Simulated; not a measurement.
# Ca2Br2H2, Hartree-Fock: a self-consistent calculation at fixed positions

Program: an electronic-structure code (development build), plane waves with its own PAW datasets. The cell is a crystal's, with a point defect. It was generated, and needn't be a real material.

## Input

Lengths are in Å, energies in eV and positions fractional. Keys for the starting density, mixing and convergence are left out.

```yaml
crystal:
  lattice:
    - [3.815044, -0.010841, -0.018915]
    - [-0.010841, 3.835373, -0.031997]
    - [-0.038786, -0.065612, 7.891154]
  atoms:
    - { symbol: Ca, position: [0.926574, 0.4585, 0.141477] }
    - { symbol: Br, position: [0.509735, 0.024698, 0.837317] }
    - { symbol: H, position: [0.997596, 0.001408, 0.988127] }
    - { symbol: H, position: [0.464037, 0.504179, 0.008585] }
    - { symbol: Ca, position: [0.99215, 0.48334, 0.656031] }
    - { symbol: Br, position: [0.5038, 0.008933, 0.316266] }
kpoints:
  mp_grid: { grid: [3, 3, 2], shift: [0, 0, 0] }
magnetization:
  spin_polarized: false
scf:
  occupations: { method: fermi_dirac }
hamiltonian:
  pseudopotentials: { kind: paw }
  xc: hf
basis:
  ecutwfc: 420
```

## Result

The hybrid ran on the mesh above. Its free energy and density were then corrected to a 5×5×3 mesh, by adding the change that a PBE run showed between the two meshes.

- Free energy: -9119.5787 eV per cell, -1519.9298 eV per atom (its zero depends on the PAW datasets)
- Valence electrons: 36
- k-points at the start of the run: 10
- Spin: not polarised

Electrons near each atom are the smooth valence density's integral over a sphere (radii in Å: Ca 1.40, Br 1.40, H 0.66). The spheres may overlap, only waves up to 11 Å⁻¹ are summed, and the values aren't ionic charges.

| Atom | Electrons |
|---|---|
| Ca 1 | 8.47 |
| Br 2 | 6.20 |
| H 3 | 0.72 |
| H 4 | 0.73 |
| Ca 5 | 8.19 |
| Br 6 | 6.21 |

Long-wave Fourier components of the smooth valence density, as the integral over the cell of the density times exp(-iG·r), in electrons:

| h k l | d, Å | Re | Im |
|---|---|---|---|
| 0 0 1 | 7.890 | 3.73 | 0.06 |
| 0 0 2 | 3.945 | -6.92 | -6.11 |
| 0 1 0 | 3.835 | -4.50 | -3.27 |
| 1 0 0 | 3.815 | 4.05 | 3.41 |
| 0 1 -1 | 3.472 | 0.21 | -0.35 |
| 1 0 -1 | 3.448 | -1.88 | 0.37 |
| 0 1 1 | 3.427 | -0.60 | -1.23 |
| 1 0 1 | 3.421 | 1.66 | 2.42 |
| 0 1 -2 | 2.773 | 1.59 | -13.1 |
| 1 0 -2 | 2.756 | -2.40 | 12.2 |
| 1 0 2 | 2.729 | 2.09 | -13.8 |
| 0 1 2 | 2.727 | -1.08 | 14.4 |
| 1 -1 0 | 2.712 | -13.0 | -0.78 |
| 1 1 0 | 2.697 | -11.6 | -3.28 |

This state isn't known to be the ground state.
